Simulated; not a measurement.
# LiNiEu2, PBE +U: a self-consistent calculation at fixed positions

Program: an electronic-structure code (development build), plane waves with its own PAW datasets. The cell is a known structure type with other elements put in, at an estimated volume. It was generated, and needn't be a real material.

## Input

Lengths are in Å, energies in eV and positions fractional. Keys for the starting density, mixing and convergence are left out.

```yaml
crystal:
  lattice:
    - [1.87455825, 3.24682884, 0.0]
    - [-1.87455825, 3.24682884, 0.0]
    - [0.0, -2.16455189, 6.23814378]
  atoms:
    - { symbol: Li, position: [0.0, 0.0, 0.0] }
    - { symbol: Ni, position: [0.5, 0.5, 0.5] }
    - { symbol: Eu, position: [0.2397, 0.2397, 0.7191] }
    - { symbol: Eu, position: [0.7603, 0.7603, 0.2809] }
kpoints:
  mp_grid: { grid: [6, 6, 3], shift: [0.0, 0.0, 0.5] }
magnetization:
  spin_polarized: true
scf:
  occupations: { method: fermi_dirac }
hamiltonian:
  pseudopotentials: { kind: paw }
  xc: pbe
  hubbard:
    projectors: all-electron-ortho-atomic
    sites:
      - { species: Eu, l: f, u_eff: 2.28 }
      - { species: Ni, l: d, u_eff: 2.67 }
basis:
  ecutwfc: 420
```

## Result

- Free energy: -23573.2672 eV per cell, -5893.3168 eV per atom (its zero depends on the PAW datasets)
- Energy extrapolated to zero smearing: -23573.2193 eV per cell
- Valence electrons: 55
- k-points at the start of the run: 34
- Spin: collinear
- Total spin moment of the cell: about 14.6 μB

Electrons near each atom are the smooth valence density's integral over a sphere (radii in Å: Li 1.40, Ni 1.38, Eu 1.40). The spheres may overlap, only waves up to 11 Å⁻¹ are summed, and the values aren't ionic charges. The spin moments are the program's own, from other spheres that don't overlap.

| Atom | Electrons | Spin moment, μB |
|---|---|---|
| Li 1 | 2.92 | 0.19 |
| Ni 2 | 18.12 | -0.10 |
| Eu 3 | 15.18 | 6.67 |
| Eu 4 | 15.18 | 6.67 |

Long-wave Fourier components of the smooth valence density, as its integral over the cell times exp(-iG·r), in electrons:

| h k l | d, Å | Re | Im |
|---|---|---|---|
| 0 0 1 | 6.238 | -19.9 | 0.00 |
| 0 1 0 | 3.199 | -11.0 | 0.00 |
| 1 0 0 | 3.199 | -11.0 | 0.00 |
| 1 1 -1 | 3.199 | -11.0 | 0.00 |
| 0 0 2 | 3.119 | -2.84 | 0.00 |
| 0 1 -1 | 3.067 | -4.02 | 0.00 |
| 1 1 0 | 3.067 | -4.02 | 0.00 |
| 1 0 -1 | 3.067 | -4.02 | 0.00 |
| 0 1 1 | 2.667 | 31.4 | 0.00 |
| 1 0 1 | 2.667 | 31.4 | 0.00 |
| 1 1 -2 | 2.667 | 31.4 | 0.00 |
| 0 1 -2 | 2.453 | -5.57 | 0.00 |
| 1 0 -2 | 2.453 | -5.57 | 0.00 |
| 1 1 1 | 2.453 | -5.56 | 0.00 |

This state isn't known to be the ground state.
